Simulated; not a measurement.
# Y2Pd3PtSn2, PBE: a self-consistent calculation at fixed positions

Program: an electronic-structure code (development build), plane waves with its own PAW datasets. The cell is a crystal's, with a point defect. It was generated, and needn't be a real material.

## Input

Lengths are in Å, energies in eV and positions fractional. Keys for the starting density, mixing and convergence are left out.

```yaml
crystal:
  lattice:
    - [-6.742258, 3.394157, 3.384533]
    - [3.362995, -0.018342, 3.386608]
    - [3.353835, 3.368752, -0.009182]
  atoms:
    - { symbol: "Y", position: [0.265006, 0.715824, 0.746243] }
    - { symbol: "Y", position: [0.777481, 0.245373, 0.263968] }
    - { symbol: Pd, position: [0.121927, 0.414766, 0.360334] }
    - { symbol: Pt, position: [0.630576, 0.790785, 0.931594] }
    - { symbol: Pd, position: [0.379955, 0.173469, 0.077479] }
    - { symbol: Pd, position: [0.875831, 0.672509, 0.680622] }
    - { symbol: Sn, position: [0.008128, 0.023562, 0.034903] }
    - { symbol: Sn, position: [0.480941, 0.484706, 0.485218] }
kpoints:
  mp_grid: { grid: [3, 5, 5], shift: [0.5, 0.0, 0.5] }
magnetization:
  spin_polarized: false
scf:
  occupations: { method: cold, width: 0.0498 }
  lower_state_search: "off"
hamiltonian:
  pseudopotentials: { kind: paw }
  xc: pbe
basis:
  ecutwfc: 420
```

## Result

- Free energy: -53193.1384 eV per cell, -6649.1423 eV per atom (its zero depends on the PAW datasets)
- Energy extrapolated to zero smearing: -53193.1380 eV per cell
- Valence electrons: 122
- k-points at the start of the run: 38
- Spin: not polarised

Electrons near each atom are the smooth valence density's integral over a sphere (radii in Å: Y 1.40, Pd 1.40, Pt 1.40, Sn 1.40). The spheres may overlap, only waves up to 11 Å⁻¹ are summed, and the values aren't ionic charges.

| Atom | Electrons |
|---|---|
| Y 1 | 9.08 |
| Y 2 | 9.09 |
| Pd 3 | 17.43 |
| Pt 4 | 17.02 |
| Pd 5 | 17.41 |
| Pd 6 | 17.37 |
| Sn 7 | 12.34 |
| Sn 8 | 12.32 |

Long-wave Fourier components of the smooth valence density, as its integral over the cell times exp(-iG·r), in electrons:

| h k l | d, Å | Re | Im |
|---|---|---|---|
| 1 0 0 | 7.808 | 1.29 | -1.43 |
| 0 1 0 | 4.089 | -10.2 | 3.30 |
| 0 0 1 | 4.073 | 8.92 | -2.11 |
| 1 -1 -1 | 4.052 | 0.13 | -8.87 |
| 1 -1 0 | 3.913 | 17.7 | 2.67 |
| 2 0 0 | 3.904 | 6.94 | 5.49 |
| 1 0 -1 | 3.899 | 3.05 | 3.62 |
| 0 1 1 | 3.885 | -3.05 | -1.04 |
| 1 1 0 | 3.388 | -17.8 | 5.24 |
| 1 0 1 | 3.380 | -18.9 | 1.76 |
| 2 -1 -1 | 3.365 | -18.3 | -7.86 |
| 2 -1 0 | 3.106 | -4.80 | 8.07 |
| 2 0 -1 | 3.099 | 9.20 | 3.71 |
| 1 1 1 | 3.094 | -6.14 | -10.7 |

This state isn't known to be the ground state.
